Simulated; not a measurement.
# AgPdLi2, a composed functional: a self-consistent calculation at fixed positions

Program: an electronic-structure code (development build), plane waves with its own PAW datasets. The cell is a known structure type with other elements put in, then strained and with its atoms displaced. It was generated, and needn't be a real material.

## Input

Lengths are in Å, energies in eV and positions fractional. Keys for the starting density, mixing and convergence are left out.

```yaml
crystal:
  lattice:
    - [0.049517, 3.017231, 3.039447]
    - [3.144342, 0.003838, 3.085126]
    - [3.172168, 3.090735, -0.023987]
  atoms:
    - { symbol: Ag, position: [0.997468, 0.003741, 0.005144] }
    - { symbol: Pd, position: [0.764056, 0.747173, 0.748652] }
    - { symbol: Li, position: [0.503149, 0.496504, 0.507764] }
    - { symbol: Li, position: [0.239904, 0.247439, 0.256981] }
kpoints:
  mp_grid: { grid: [3, 3, 3], shift: [0, 0, 0] }
magnetization:
  spin_polarized: false
scf:
  occupations: { method: fermi_dirac, width: 0.0572 }
hamiltonian:
  pseudopotentials: { kind: paw }
  xc:
    exchange: pbe
    correlation: pbe
    exx: { coeff: 0.264, omega: 0.298 }
basis:
  ecutwfc: 420
```

## Result

The hybrid ran on the mesh above. Its free energy and density were then corrected to a 5×5×5 mesh, by adding the change that a PBE run showed between the two meshes.

- Free energy: -14980.1180 eV per cell, -3745.0295 eV per atom (its zero depends on the PAW datasets)
- Valence electrons: 43
- k-points at the start of the run: 14
- Spin: not polarised

Electrons near each atom are the smooth valence density's integral over a sphere (radii in Å: Ag 1.40, Pd 1.40, Li 1.40). The spheres may overlap, only waves up to 11 Å⁻¹ are summed, and the values aren't ionic charges.

| Atom | Electrons |
|---|---|
| Ag 1 | 18.23 |
| Pd 2 | 17.37 |
| Li 3 | 2.84 |
| Li 4 | 2.80 |

Long-wave Fourier components of the smooth valence density, as its integral over the cell times exp(-iG·r), in electrons:

| h k l | d, Å | Re | Im |
|---|---|---|---|
| 0 0 1 | 3.612 | 11.9 | 10.9 |
| 1 1 1 | 3.573 | 11.2 | -11.6 |
| 0 1 0 | 3.569 | 11.9 | 10.8 |
| 1 0 0 | 3.498 | 13.2 | 11.3 |
| 0 1 1 | 3.133 | 0.92 | -1.05 |
| 1 1 0 | 3.074 | 0.98 | 0.61 |
| 1 0 1 | 3.051 | 0.98 | 0.58 |
| 1 1 2 | 2.214 | 21.2 | -1.31 |
| 1 2 1 | 2.202 | 21.1 | -0.93 |
| 0 1 -1 | 2.190 | 20.9 | 0.36 |
| 1 0 -1 | 2.186 | 20.8 | -0.15 |
| 1 -1 0 | 2.159 | 20.5 | -0.50 |
| 2 1 1 | 2.141 | 20.3 | -1.39 |
| 0 1 2 | 1.895 | 6.61 | -5.94 |

This state isn't known to be the ground state.
